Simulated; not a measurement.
# Sr2Pd4, PBE: a self-consistent calculation at fixed positions

Program: an electronic-structure code (development build), plane waves with its own PAW datasets. The cell is strained, with displaced atoms. It was generated, and needn't be a real material.

## Input

Lengths are in Å, energies in eV and positions fractional. Keys for the starting density, mixing and convergence are left out.

```yaml
crystal:
  lattice:
    - [-0.025985, 3.87612, 3.794094]
    - [3.868212, 0.005121, 3.762987]
    - [3.964911, 3.941713, -0.091579]
  atoms:
    - { symbol: Sr, position: [0.009296, 0.991205, 0.00583] }
    - { symbol: Sr, position: [0.250197, 0.257124, 0.246252] }
    - { symbol: Pd, position: [0.625401, 0.629774, 0.613433] }
    - { symbol: Pd, position: [0.120753, 0.620874, 0.638562] }
    - { symbol: Pd, position: [0.6237, 0.62142, 0.117547] }
    - { symbol: Pd, position: [0.62643, 0.108325, 0.624216] }
kpoints:
  mp_grid: { grid: [4, 4, 4], shift: [0.5, 0.0, 0.5] }
magnetization:
  spin_polarized: false
scf:
  occupations: { method: fermi_dirac }
  lower_state_search: "off"
hamiltonian:
  pseudopotentials: { kind: paw }
  xc: pbe
basis:
  ecutwfc: 420
```

## Result

- Free energy: -34983.4593 eV per cell, -5830.5765 eV per atom (its zero depends on the PAW datasets)
- Energy extrapolated to zero smearing: -34983.4188 eV per cell
- Valence electrons: 92
- k-points at the start of the run: 32
- Spin: not polarised

Electrons near each atom are the smooth valence density's integral over a sphere (radii in Å: Sr 1.40, Pd 1.40). The spheres may overlap, only waves up to 11 Å⁻¹ are summed, and the values aren't ionic charges.

| Atom | Electrons |
|---|---|
| Sr 1 | 8.15 |
| Sr 2 | 8.15 |
| Pd 3 | 17.37 |
| Pd 4 | 17.36 |
| Pd 5 | 17.35 |
| Pd 6 | 17.37 |

Long-wave Fourier components of the smooth valence density, as its integral over the cell times exp(-iG·r), in electrons:

| h k l | d, Å | Re | Im |
|---|---|---|---|
| 0 0 1 | 4.585 | -13.4 | 14.5 |
| 1 0 0 | 4.484 | -13.8 | 14.0 |
| 1 1 1 | 4.442 | -12.8 | -15.4 |
| 0 1 0 | 4.436 | -13.6 | 15.4 |
| 0 1 1 | 3.928 | -2.71 | 0.17 |
| 1 0 1 | 3.905 | 0.95 | -0.71 |
| 1 1 0 | 3.823 | -2.04 | 0.18 |
| 1 1 2 | 2.794 | 8.36 | -3.06 |
| 1 0 -1 | 2.783 | 8.37 | -1.98 |
| 0 1 -1 | 2.753 | 8.07 | -0.63 |
| 1 -1 0 | 2.745 | 8.19 | 1.08 |
| 2 1 1 | 2.711 | 7.90 | 1.07 |
| 1 2 1 | 2.697 | 8.13 | -1.49 |
| 0 1 2 | 2.397 | 16.7 | 16.3 |

This state isn't known to be the ground state.
